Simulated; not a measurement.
# Pd2O4Ag4, BLYP: a self-consistent calculation at fixed positions

Program: an electronic-structure code (development build), plane waves with its own PAW datasets. The cell is a slab in vacuum. It was generated, and needn't be a real material.

## Input

Lengths are in Å, energies in eV and positions fractional. Keys for the starting density, mixing and convergence are left out.

```yaml
crystal:
  lattice:
    - [5.63128, 0.0, 0.0]
    - [0.976024, -5.381185, 0.0]
    - [0.0, 0.0, 13.973956]
  atoms:
    - { symbol: Pd, position: [0.099257, 0.830022, 0.081915] }
    - { symbol: Pd, position: [0.311699, 0.465389, 0.237515] }
    - { symbol: O, position: [0.417613, 0.608484, 0.115083] }
    - { symbol: O, position: [0.616674, 0.273711, 0.275227] }
    - { symbol: O, position: [0.7763, 0.047946, 0.044814] }
    - { symbol: O, position: [0.985691, 0.690026, 0.201845] }
    - { symbol: Ag, position: [0.33298, 0.276182, 0.033476] }
    - { symbol: Ag, position: [0.534596, 0.938374, 0.197641] }
    - { symbol: Ag, position: [0.875147, 0.372655, 0.12674] }
    - { symbol: Ag, position: [0.081487, 0.034428, 0.286949] }
kpoints:
  mp_grid: { grid: [3, 4, 1], shift: [0.5, 0.5, 0.0] }
magnetization:
  spin_polarized: false
scf:
  occupations: { method: cold, width: 0.2023 }
hamiltonian:
  pseudopotentials: { kind: paw }
  xc: blyp
basis:
  ecutwfc: 420
```

## Result

- Free energy: -46664.9154 eV per cell, -4666.4915 eV per atom (its zero depends on the PAW datasets)
- Energy extrapolated to zero smearing: -46664.9224 eV per cell
- Valence electrons: 136
- k-points at the start of the run: 6
- Spin: not polarised

Electrons near each atom are the smooth valence density's integral over a sphere (radii in Å: Pd 1.40, O 0.95, Ag 1.40). The spheres may overlap, only waves up to 11 Å⁻¹ are summed, and the values aren't ionic charges.

| Atom | Electrons |
|---|---|
| Pd 1 | 17.36 |
| Pd 2 | 17.47 |
| O 3 | 5.58 |
| O 4 | 5.50 |
| O 5 | 5.45 |
| O 6 | 5.58 |
| Ag 7 | 17.86 |
| Ag 8 | 17.92 |
| Ag 9 | 17.95 |
| Ag 10 | 17.84 |

Long-wave Fourier components of the smooth valence density, as its integral over the cell times exp(-iG·r), in electrons:

| h k l | d, Å | Re | Im |
|---|---|---|---|
| 0 0 1 | 13.974 | 60.5 | -96.1 |
| 0 0 2 | 6.987 | -26.2 | -54.2 |
| 1 0 0 | 5.541 | 5.93 | -23.6 |
| 0 1 0 | 5.381 | 7.74 | -13.8 |
| 1 0 1 | 5.151 | -12.1 | -12.7 |
| 1 0 -1 | 5.151 | 15.6 | -4.97 |
| 0 1 1 | 5.022 | -7.31 | -12.0 |
| 0 1 -1 | 5.022 | 2.15 | -0.54 |
| 0 0 3 | 4.658 | -5.99 | -0.06 |
| 1 0 2 | 4.341 | 4.33 | -0.93 |
| 1 0 -2 | 4.341 | 2.87 | 2.88 |
| 0 1 2 | 4.263 | 1.42 | 2.45 |
| 0 1 -2 | 4.263 | -8.11 | -13.7 |
| 1 1 0 | 4.259 | 9.03 | 13.4 |

This state isn't known to be the ground state.
